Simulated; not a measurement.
# Cu4La4Mg2, PBE: a self-consistent calculation at fixed positions

Program: an electronic-structure code (development build), plane waves with its own PAW datasets. The cell is strained, with displaced atoms. It was generated, and needn't be a real material.

## Input

Lengths are in Å, energies in eV and positions fractional. Keys for the starting density, mixing and convergence are left out.

```yaml
crystal:
  lattice:
    - [7.894963, -0.070635, -0.044758]
    - [-0.070635, 7.775591, -0.017885]
    - [-0.022394, -0.008949, 3.954233]
  atoms:
    - { symbol: Cu, position: [0.381909, 0.900666, 0.004334] }
    - { symbol: Cu, position: [0.121182, 0.371987, 0.998339] }
    - { symbol: Cu, position: [0.603949, 0.129935, 0.001367] }
    - { symbol: Cu, position: [0.872286, 0.621544, 0.978311] }
    - { symbol: La, position: [0.169063, 0.667003, 0.515548] }
    - { symbol: La, position: [0.339778, 0.17302, 0.499967] }
    - { symbol: La, position: [0.840939, 0.323528, 0.47523] }
    - { symbol: La, position: [0.667434, 0.822525, 0.470367] }
    - { symbol: Mg, position: [0.000401, 0.009767, 0.003061] }
    - { symbol: Mg, position: [0.498062, 0.512482, 0.983299] }
kpoints:
  mp_grid: { grid: [3, 3, 5], shift: [0.5, 0.5, 0.0] }
magnetization:
  spin_polarized: false
scf:
  occupations: { method: fermi_dirac }
  lower_state_search: "off"
hamiltonian:
  pseudopotentials: { kind: paw }
  xc: pbe
basis:
  ecutwfc: 420
```

## Result

- Free energy: -55350.5068 eV per cell, -5535.0507 eV per atom (its zero depends on the PAW datasets)
- Energy extrapolated to zero smearing: -55350.3513 eV per cell
- Valence electrons: 140
- k-points at the start of the run: 23
- Spin: not polarised

Electrons near each atom are the smooth valence density's integral over a sphere (radii in Å: Cu 1.40, La 1.40, Mg 1.40). The spheres may overlap, only waves up to 11 Å⁻¹ are summed, and the values aren't ionic charges.

| Atom | Electrons |
|---|---|
| Cu 1 | 18.54 |
| Cu 2 | 18.50 |
| Cu 3 | 18.54 |
| Cu 4 | 18.46 |
| La 5 | 8.23 |
| La 6 | 8.25 |
| La 7 | 8.23 |
| La 8 | 8.24 |
| Mg 9 | 8.89 |
| Mg 10 | 8.92 |

Long-wave Fourier components of the smooth valence density, as its integral over the cell times exp(-iG·r), in electrons:

| h k l | d, Å | Re | Im |
|---|---|---|---|
| 1 0 0 | 7.894 | -2.08 | -0.93 |
| 0 1 0 | 7.775 | 1.11 | -3.14 |
| 1 -1 0 | 5.590 | -24.6 | -2.94 |
| 1 1 0 | 5.490 | -30.2 | -2.18 |
| 0 0 1 | 3.954 | 57.1 | 1.03 |
| 2 0 0 | 3.947 | 10.8 | 1.29 |
| 0 2 0 | 3.887 | 6.70 | -3.59 |
| 1 0 -1 | 3.551 | -2.12 | -2.02 |
| 2 -1 0 | 3.545 | 30.0 | 5.73 |
| 0 1 -1 | 3.531 | 3.16 | 0.80 |
| 1 0 1 | 3.519 | -1.49 | 0.70 |
| 0 1 1 | 3.518 | 0.03 | -5.88 |
| 1 -2 0 | 3.513 | -29.7 | -6.22 |
| 2 1 0 | 3.494 | -22.3 | -1.83 |

This state isn't known to be the ground state.
